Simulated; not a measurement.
# Sn4S6, LDA with spin-orbit coupling: a self-consistent calculation at fixed positions

Program: an electronic-structure code (development build), plane waves with its own PAW datasets. The cell is a known structure type with other elements put in, at an estimated volume. It was generated, and needn't be a real material.

## Input

Lengths are in Å, energies in eV and positions fractional. Keys for the starting density, mixing and convergence are left out.

```yaml
crystal:
  lattice:
    - [6.497164, 0.0, 0.0]
    - [-3.248582, 5.626716, 0.0]
    - [-3.248582, 1.875572, 5.799687]
  atoms:
    - { symbol: Sn, position: [0.355, 0.645, 0.065] }
    - { symbol: Sn, position: [0.145, 0.855, 0.435] }
    - { symbol: Sn, position: [0.645, 0.355, 0.935] }
    - { symbol: Sn, position: [0.855, 0.145, 0.565] }
    - { symbol: S, position: [0.56, 0.75, 0.75] }
    - { symbol: S, position: [0.25, 0.06, 0.75] }
    - { symbol: S, position: [0.94, 0.44, 0.75] }
    - { symbol: S, position: [0.44, 0.25, 0.25] }
    - { symbol: S, position: [0.75, 0.94, 0.25] }
    - { symbol: S, position: [0.06, 0.56, 0.25] }
kpoints:
  mp_grid: { grid: [4, 4, 3], shift: [0.5, 0.5, 0.5] }
magnetization:
  noncollinear: true
  spin_orbit: true
scf:
  occupations: { method: fermi_dirac }
hamiltonian:
  pseudopotentials: { kind: paw_fr }
  xc: lda
basis:
  ecutwfc: 420
```

## Result

- Free energy: -28746.0769 eV per cell, -2874.6077 eV per atom (its zero depends on the PAW datasets)
- Energy extrapolated to zero smearing: -28746.0005 eV per cell
- Valence electrons: 92
- k-points at the start of the run: 16
- Spin: spinor wavefunctions, with every site's spin moment under 0.01 μB

Electrons near each atom are the smooth valence density's integral over a sphere (radii in Å: Sn 1.40, S 1.32). The spheres may overlap, only waves up to 11 Å⁻¹ are summed, and the values aren't ionic charges.

| Atom | Electrons |
|---|---|
| Sn 1 | 12.35 |
| Sn 2 | 12.35 |
| Sn 3 | 12.35 |
| Sn 4 | 12.35 |
| S 5 | 5.39 |
| S 6 | 5.39 |
| S 7 | 5.39 |
| S 8 | 5.39 |
| S 9 | 5.39 |
| S 10 | 5.39 |

Long-wave Fourier components of the smooth valence density, as the integral over the cell of the density times exp(-iG·r), in electrons:

| h k l | d, Å | Re | Im |
|---|---|---|---|
| 0 1 1 | 4.725 | -13.0 | 0.00 |
| 1 0 -1 | 4.725 | -13.0 | 0.00 |
| 1 -1 0 | 4.725 | -13.0 | 0.00 |
| 0 1 -1 | 3.441 | -29.7 | 0.00 |
| 1 0 1 | 3.441 | -29.7 | 0.00 |
| 1 -1 -2 | 3.441 | -29.7 | 0.00 |
| 1 1 0 | 3.249 | 25.8 | 0.00 |
| 1 -2 -1 | 3.249 | 25.8 | 0.00 |
| 2 -1 -1 | 3.249 | 25.8 | 0.00 |
| 0 0 2 | 2.900 | 7.14 | 0.00 |
| 1 1 1 | 2.834 | 12.1 | 0.00 |
| 1 1 -1 | 2.834 | -12.1 | 0.00 |
| 1 -2 0 | 2.834 | 12.1 | 0.00 |
| 1 -2 -2 | 2.834 | -12.1 | 0.00 |

This state isn't known to be the ground state.
